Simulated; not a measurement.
# Ti4O12Ca4, r2SCAN +U: a self-consistent calculation at fixed positions

Program: an electronic-structure code (development build), plane waves with its own PAW datasets. The cell is a crystal's, with a point defect. It was generated, and needn't be a real material. It carries a charge of +1 e.

## Input

Lengths are in Å, energies in eV and positions fractional. Keys for the starting density, mixing and convergence are left out.

```yaml
crystal:
  lattice:
    - [3.8250992, 3.8250992, 0.0]
    - [-3.8250992, 3.8250992, 0.0]
    - [0.0, 0.0, 7.65019839]
  atoms:
    - { symbol: Ti, position: [0.0, 0.0, 0.0] }
    - { symbol: Ti, position: [0.0, 0.0, 0.5] }
    - { symbol: Ti, position: [0.5, 0.5, 0.017092049] }
    - { symbol: Ti, position: [0.5, 0.5, 0.482907951] }
    - { symbol: O, position: [0.25, 0.75, 0.0] }
    - { symbol: O, position: [0.25, 0.75, 0.5] }
    - { symbol: O, position: [0.75, 0.25, 0.0] }
    - { symbol: O, position: [0.75, 0.25, 0.5] }
    - { symbol: O, position: [0.25, 0.25, 0.0] }
    - { symbol: O, position: [0.25, 0.25, 0.5] }
    - { symbol: O, position: [0.75, 0.75, 0.0] }
    - { symbol: O, position: [0.75, 0.75, 0.5] }
    - { symbol: O, position: [0.0, 0.0, 0.25] }
    - { symbol: O, position: [0.0, 0.0, 0.75] }
    - { symbol: O, position: [0.5, 0.5, 0.25] }
    - { symbol: O, position: [0.5, 0.5, 0.75], spin: 1.0 }
    - { symbol: Ca, position: [0.5, 0.0, 0.25] }
    - { symbol: Ca, position: [0.5, 0.0, 0.75] }
    - { symbol: Ca, position: [0.0, 0.5, 0.25] }
    - { symbol: Ca, position: [0.0, 0.5, 0.75] }
kpoints:
  mp_grid: { grid: [4, 4, 3], shift: [0.5, 0.5, 0.5] }
magnetization:
  spin_polarized: true
scf:
  occupations: { method: gaussian, width: 0.0128 }
hamiltonian:
  pseudopotentials: { kind: paw }
  xc: r2scan
  hubbard:
    projectors: all-electron-ortho-atomic
    sites: [{ species: O, l: p, u_eff: 7.69 }]
basis:
  ecutwfc: 500
total_charge: 1
```

## Result

- Free energy: -24140.2705 eV per cell, -1207.0135 eV per atom (its zero depends on the PAW datasets)
- Energy extrapolated to zero smearing: -24140.2705 eV per cell
- Valence electrons: 159
- k-points at the start of the run: 24 (the crystal's symmetry wasn't imposed)
- Spin: collinear
- Total spin moment of the cell: about 1.1 μB

Electrons near each atom are the smooth valence density's integral over a sphere (radii in Å: Ti 1.40, O 0.95, Ca 1.40). The spheres may overlap, only waves up to 11 Å⁻¹ are summed, and the values aren't ionic charges. The spin moments are the program's own, from other spheres that don't overlap.

| Atom | Electrons | Spin moment, μB |
|---|---|---|
| Ti 1 | 12.18 | 0.00 |
| Ti 2 | 12.18 | 0.00 |
| Ti 3 | 12.31 | -0.01 |
| Ti 4 | 12.31 | -0.01 |
| O 5 | 5.89 | 0.00 |
| O 6 | 5.89 | 0.00 |
| O 7 | 5.89 | 0.00 |
| O 8 | 5.89 | 0.00 |
| O 9 | 5.88 | 0.03 |
| O 10 | 5.88 | 0.03 |
| O 11 | 5.88 | 0.03 |
| O 12 | 5.88 | 0.03 |
| O 13 | 5.89 | 0.00 |
| O 14 | 5.89 | 0.00 |
| O 15 | 5.99 | -0.01 |
| O 16 | 5.58 | 0.80 |
| Ca 17 | 8.27 | 0.00 |
| Ca 18 | 8.26 | 0.00 |
| Ca 19 | 8.27 | 0.00 |
| Ca 20 | 8.26 | 0.00 |

Long-wave Fourier components of the smooth valence density, as the integral over the cell of the density times exp(-iG·r), in electrons:

| h k l | d, Å | Re | Im |
|---|---|---|---|
| 0 0 1 | 7.650 | 0.00 | -2.41 |
| 0 1 0 | 5.410 | 0.29 | 0.00 |
| 1 0 0 | 5.410 | 0.29 | 0.00 |
| 0 1 1 | 4.417 | 0.00 | 2.11 |
| 0 1 -1 | 4.417 | 0.00 | -2.11 |
| 1 0 1 | 4.417 | 0.00 | 2.11 |
| 1 0 -1 | 4.417 | 0.00 | -2.11 |
| 1 1 0 | 3.825 | 27.2 | 0.00 |
| 1 -1 0 | 3.825 | 26.9 | 0.00 |
| 0 0 2 | 3.825 | 27.4 | 0.00 |
| 1 1 1 | 3.421 | 0.00 | -1.76 |
| 1 1 -1 | 3.421 | 0.00 | 1.76 |
| 1 -1 1 | 3.421 | 0.00 | -1.92 |
| 1 -1 -1 | 3.421 | 0.00 | 1.92 |

This state isn't known to be the ground state.
